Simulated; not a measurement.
# La6Co2, a composed functional: a self-consistent calculation at fixed positions

Program: an electronic-structure code (development build), plane waves with its own PAW datasets. The cell is a known structure type with other elements put in, at an estimated volume. It was generated, and needn't be a real material.

## Input

Lengths are in Å, energies in eV and positions fractional. Keys for the starting density, mixing and convergence are left out.

```yaml
crystal:
  lattice:
    - [3.782724, 0.0, 0.0]
    - [1.891362, -5.973982, 0.0]
    - [0.0, 0.0, -10.036464]
  atoms:
    - { symbol: La, position: [0.0778, 0.8444, 0.75] }
    - { symbol: La, position: [0.9222, 0.1556, 0.25] }
    - { symbol: La, position: [0.3678, 0.2644, 0.9467] }
    - { symbol: La, position: [0.6322, 0.7356, 0.4467] }
    - { symbol: La, position: [0.6322, 0.7356, 0.0533] }
    - { symbol: La, position: [0.3678, 0.2644, 0.5533] }
    - { symbol: Co, position: [0.778, 0.444, 0.75] }
    - { symbol: Co, position: [0.222, 0.556, 0.25] }
kpoints:
  mp_grid: { grid: [3, 2, 1], shift: [0, 0, 0] }
magnetization:
  spin_polarized: false
scf:
  occupations: { method: fermi_dirac }
hamiltonian:
  pseudopotentials: { kind: paw }
  xc: { preset: r2scan0, exx: 0.119 }
basis:
  ecutwfc: 500
```

## Result

The hybrid ran on the mesh above. Its free energy and density were then corrected to a 5×3×2 mesh, by adding the change that an r2SCAN run showed between the two meshes.

- Free energy: -47845.8910 eV per cell, -5980.7364 eV per atom (its zero depends on the PAW datasets)
- Valence electrons: 100
- k-points at the start of the run: 4
- Spin: not polarised

Electrons near each atom are the smooth valence density's integral over a sphere (radii in Å: La 1.40, Co 1.39). The spheres may overlap, only waves up to 11 Å⁻¹ are summed, and the values aren't ionic charges.

| Atom | Electrons |
|---|---|
| La 1 | 8.25 |
| La 2 | 8.25 |
| La 3 | 8.30 |
| La 4 | 8.30 |
| La 5 | 8.30 |
| La 6 | 8.30 |
| Co 7 | 16.55 |
| Co 8 | 16.55 |

Long-wave Fourier components of the smooth valence density, as the integral over the cell of the density times exp(-iG·r), in electrons:

| h k l | d, Å | Re | Im |
|---|---|---|---|
| 0 1 0 | 5.974 | -23.3 | 0.00 |
| 0 1 1 | 5.133 | 7.99 | 0.00 |
| 0 1 -1 | 5.133 | -7.99 | 0.00 |
| 0 0 2 | 5.018 | -22.2 | 0.00 |
| 0 1 2 | 3.842 | 18.8 | 0.00 |
| 0 1 -2 | 3.842 | 18.8 | 0.00 |
| 1 0 1 | 3.394 | -17.4 | 0.00 |
| 1 0 -1 | 3.394 | 17.4 | 0.00 |
| 1 1 1 | 3.394 | 17.4 | 0.00 |
| 1 1 -1 | 3.394 | -17.4 | 0.00 |
| 0 2 0 | 2.987 | 1.02 | 0.00 |
| 1 0 2 | 2.929 | -19.0 | 0.00 |
| 1 0 -2 | 2.929 | -19.0 | 0.00 |
| 1 1 2 | 2.929 | -19.0 | 0.00 |

This state isn't known to be the ground state. Spin polarisation was switched off, and a magnetic state may lie much lower.
